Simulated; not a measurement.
# H2Gd, HSE06: a self-consistent calculation at fixed positions

Program: an electronic-structure code (development build), plane waves with its own PAW datasets. The cell is a known structure type with other elements put in, then strained and with its atoms displaced. It was generated, and needn't be a real material.

## Input

Lengths are in Å, energies in eV and positions fractional. Keys for the starting density, mixing and convergence are left out.

```yaml
crystal:
  lattice:
    - [-0.045992, 2.634753, 2.647557]
    - [2.595747, -0.008402, 2.609967]
    - [2.602363, 2.603779, -0.015018]
  atoms:
    - { symbol: H, position: [0.268, 0.239348, 0.184704] }
    - { symbol: H, position: [0.766153, 0.743805, 0.809404] }
    - { symbol: Gd, position: [0.010078, 0.986445, 0.002458], spin: 7.0 }
kpoints:
  mp_grid: { grid: [4, 4, 4], shift: [0, 0, 0] }
magnetization:
  spin_polarized: true
scf:
  occupations: { method: fermi_dirac }
hamiltonian:
  pseudopotentials: { kind: paw }
  xc: hse06
basis:
  ecutwfc: 420
```

## Result

The hybrid ran on the mesh above. Its free energy and density were then corrected to a 6×6×6 mesh, by adding the change that a PBE run showed between the two meshes.

- Free energy: -9368.5997 eV per cell, -3122.8666 eV per atom (its zero depends on the PAW datasets)
- Valence electrons: 20
- k-points at the start of the run: 36
- Spin: collinear
- Total spin moment of the cell: about 7.3 μB

Electrons near each atom are the smooth valence density's integral over a sphere (radii in Å: H 0.66, Gd 1.40). The spheres may overlap, only waves up to 11 Å⁻¹ are summed, and the values aren't ionic charges. The spin moments are the program's own, from other spheres that don't overlap.

| Atom | Electrons | Spin moment, μB |
|---|---|---|
| H 1 | 0.70 | -0.01 |
| H 2 | 0.70 | -0.01 |
| Gd 3 | 15.70 | 6.79 |

Long-wave Fourier components of the smooth valence density, as the integral over the cell of the density times exp(-iG·r), in electrons:

| h k l | d, Å | Re | Im |
|---|---|---|---|
| 1 0 0 | 3.078 | 10.5 | -0.67 |
| 0 0 1 | 3.030 | 11.0 | -0.15 |
| 0 1 0 | 3.020 | 10.4 | 0.89 |
| 1 1 1 | 3.007 | 9.73 | 0.08 |
| 1 1 0 | 2.636 | 7.86 | 0.28 |
| 1 0 1 | 2.623 | 7.89 | -0.61 |
| 0 1 1 | 2.621 | 7.90 | 0.55 |
| 1 0 -1 | 1.877 | 6.71 | -0.39 |
| 1 -1 0 | 1.868 | 6.65 | -1.01 |
| 2 1 1 | 1.867 | 6.63 | -0.45 |
| 0 1 -1 | 1.852 | 6.53 | 0.61 |
| 1 1 2 | 1.841 | 6.30 | -0.06 |
| 1 2 1 | 1.841 | 6.44 | 0.53 |
| 2 1 0 | 1.603 | 4.24 | -0.18 |

This state isn't known to be the ground state. The atoms' spin moments are those before the correction to the finer mesh.
